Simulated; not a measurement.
# Te4Au2I2, r2SCAN: a self-consistent calculation at fixed positions

Program: an electronic-structure code (development build), plane waves with its own PAW datasets. The cell is a slab in vacuum. It was generated, and needn't be a real material.

## Input

Lengths are in Å, energies in eV and positions fractional. Keys for the starting density, mixing and convergence are left out.

```yaml
crystal:
  lattice:
    - [4.013917, 0.0, 0.0]
    - [-0.23606, -4.823059, 0.0]
    - [0.0, 0.0, 24.303152]
  atoms:
    - { symbol: Te, position: [0.630657, 0.143523, 0.273543] }
    - { symbol: Te, position: [0.714559, 0.146022, 0.438252] }
    - { symbol: Te, position: [0.5632, 0.813229, 0.184267] }
    - { symbol: Te, position: [0.422829, 0.802981, 0.026506] }
    - { symbol: Au, position: [0.174416, 0.466785, 0.224244] }
    - { symbol: Au, position: [0.265189, 0.420914, 0.48349] }
    - { symbol: I, position: [0.129885, 0.660834, 0.356584] }
    - { symbol: I, position: [0.085294, 0.222139, 0.092625] }
kpoints:
  mp_grid: { grid: [5, 4, 1], shift: [0.0, 0.5, 0.0] }
magnetization:
  spin_polarized: false
scf:
  occupations: { method: cold, width: 0.0898 }
  lower_state_search: "off"
hamiltonian:
  pseudopotentials: { kind: paw }
  xc: r2scan
basis:
  ecutwfc: 500
```

## Result

- Free energy: -69358.9000 eV per cell, -8669.8625 eV per atom (its zero depends on the PAW datasets)
- Energy extrapolated to zero smearing: -69358.8987 eV per cell
- Valence electrons: 136
- k-points at the start of the run: 10
- Spin: not polarised

Electrons near each atom are the smooth valence density's integral over a sphere (radii in Å: Te 1.40, Au 1.40, I 1.40). The spheres may overlap, only waves up to 11 Å⁻¹ are summed, and the values aren't ionic charges.

| Atom | Electrons |
|---|---|
| Te 1 | 14.00 |
| Te 2 | 13.99 |
| Te 3 | 14.14 |
| Te 4 | 13.86 |
| Au 5 | 17.93 |
| Au 6 | 17.75 |
| I 7 | 15.02 |
| I 8 | 14.97 |

Long-wave Fourier components of the smooth valence density, as its integral over the cell times exp(-iG·r), in electrons:

| h k l | d, Å | Re | Im |
|---|---|---|---|
| 0 0 1 | 24.303 | -7.11 | -81.7 |
| 0 0 2 | 12.152 | 3.70 | -2.16 |
| 0 0 3 | 8.101 | -14.0 | -14.3 |
| 0 0 4 | 6.076 | 26.6 | 10.8 |
| 0 0 5 | 4.861 | 2.99 | -32.7 |
| 0 1 0 | 4.823 | -9.17 | -8.74 |
| 0 1 1 | 4.731 | 12.2 | 20.7 |
| 0 1 -1 | 4.731 | 18.4 | 10.6 |
| 0 1 2 | 4.483 | 1.64 | -10.7 |
| 0 1 -2 | 4.483 | 2.96 | -1.90 |
| 0 1 3 | 4.144 | 6.14 | 11.1 |
| 0 1 -3 | 4.144 | 17.2 | 27.4 |
| 0 0 6 | 4.051 | -0.03 | -8.33 |
| 1 0 0 | 4.009 | -6.81 | -23.6 |

This state isn't known to be the ground state.
